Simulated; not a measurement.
# Co6Sc2, r2SCAN: a self-consistent calculation at fixed positions

Program: an electronic-structure code (development build), plane waves with its own PAW datasets. The cell is a known structure type with other elements put in, at an estimated volume. It was generated, and needn't be a real material.

## Input

Lengths are in Å, energies in eV and positions fractional. Keys for the starting density, mixing and convergence are left out.

```yaml
crystal:
  lattice:
    - [5.324982, 0.0, 0.0]
    - [0.0, 4.3846, 0.0]
    - [0.0, 0.0, 4.686522]
  atoms:
    - { symbol: Co, position: [0.0, 0.5, 0.345] }
    - { symbol: Co, position: [0.5, 0.0, 0.655] }
    - { symbol: Co, position: [0.25, 0.0, 0.155] }
    - { symbol: Co, position: [0.75, 0.0, 0.155] }
    - { symbol: Co, position: [0.75, 0.5, 0.845] }
    - { symbol: Co, position: [0.25, 0.5, 0.845] }
    - { symbol: Sc, position: [0.0, 0.0, 0.655] }
    - { symbol: Sc, position: [0.5, 0.5, 0.345] }
kpoints:
  mp_grid: { grid: [4, 4, 4], shift: [0.5, 0.5, 0.5] }
magnetization:
  spin_polarized: false
scf:
  occupations: { method: fermi_dirac }
  lower_state_search: "off"
hamiltonian:
  pseudopotentials: { kind: paw }
  xc: r2scan
basis:
  ecutwfc: 500
```

## Result

- Free energy: -35067.5216 eV per cell, -4383.4402 eV per atom (its zero depends on the PAW datasets)
- Energy extrapolated to zero smearing: -35067.2818 eV per cell
- Valence electrons: 124
- k-points at the start of the run: 8
- Spin: not polarised

Electrons near each atom are the smooth valence density's integral over a sphere (radii in Å: Co 1.39, Sc 1.40). The spheres may overlap, only waves up to 11 Å⁻¹ are summed, and the values aren't ionic charges.

| Atom | Electrons |
|---|---|
| Co 1 | 16.66 |
| Co 2 | 16.66 |
| Co 3 | 16.66 |
| Co 4 | 16.66 |
| Co 5 | 16.66 |
| Co 6 | 16.66 |
| Sc 7 | 9.84 |
| Sc 8 | 9.84 |

Long-wave Fourier components of the smooth valence density, as its integral over the cell times exp(-iG·r), in electrons:

| h k l | d, Å | Re | Im |
|---|---|---|---|
| 0 0 1 | 4.686 | 7.17 | 0.00 |
| 1 0 1 | 3.518 | 0.00 | -10.6 |
| 1 0 -1 | 3.518 | 0.00 | 10.6 |
| 1 1 0 | 3.385 | -12.8 | 0.00 |
| 1 -1 0 | 3.385 | -12.8 | 0.00 |
| 0 1 1 | 3.202 | 0.00 | -10.6 |
| 0 1 -1 | 3.202 | 0.00 | 10.6 |
| 1 1 1 | 2.744 | 6.95 | 0.00 |
| 1 1 -1 | 2.744 | 6.95 | 0.00 |
| 1 -1 1 | 2.744 | 6.95 | 0.00 |
| 1 -1 -1 | 2.744 | 6.95 | 0.00 |
| 2 0 0 | 2.663 | -12.2 | 0.00 |
| 0 0 2 | 2.343 | -27.5 | 0.00 |
| 2 0 1 | 2.315 | -41.6 | 0.00 |

This state isn't known to be the ground state.
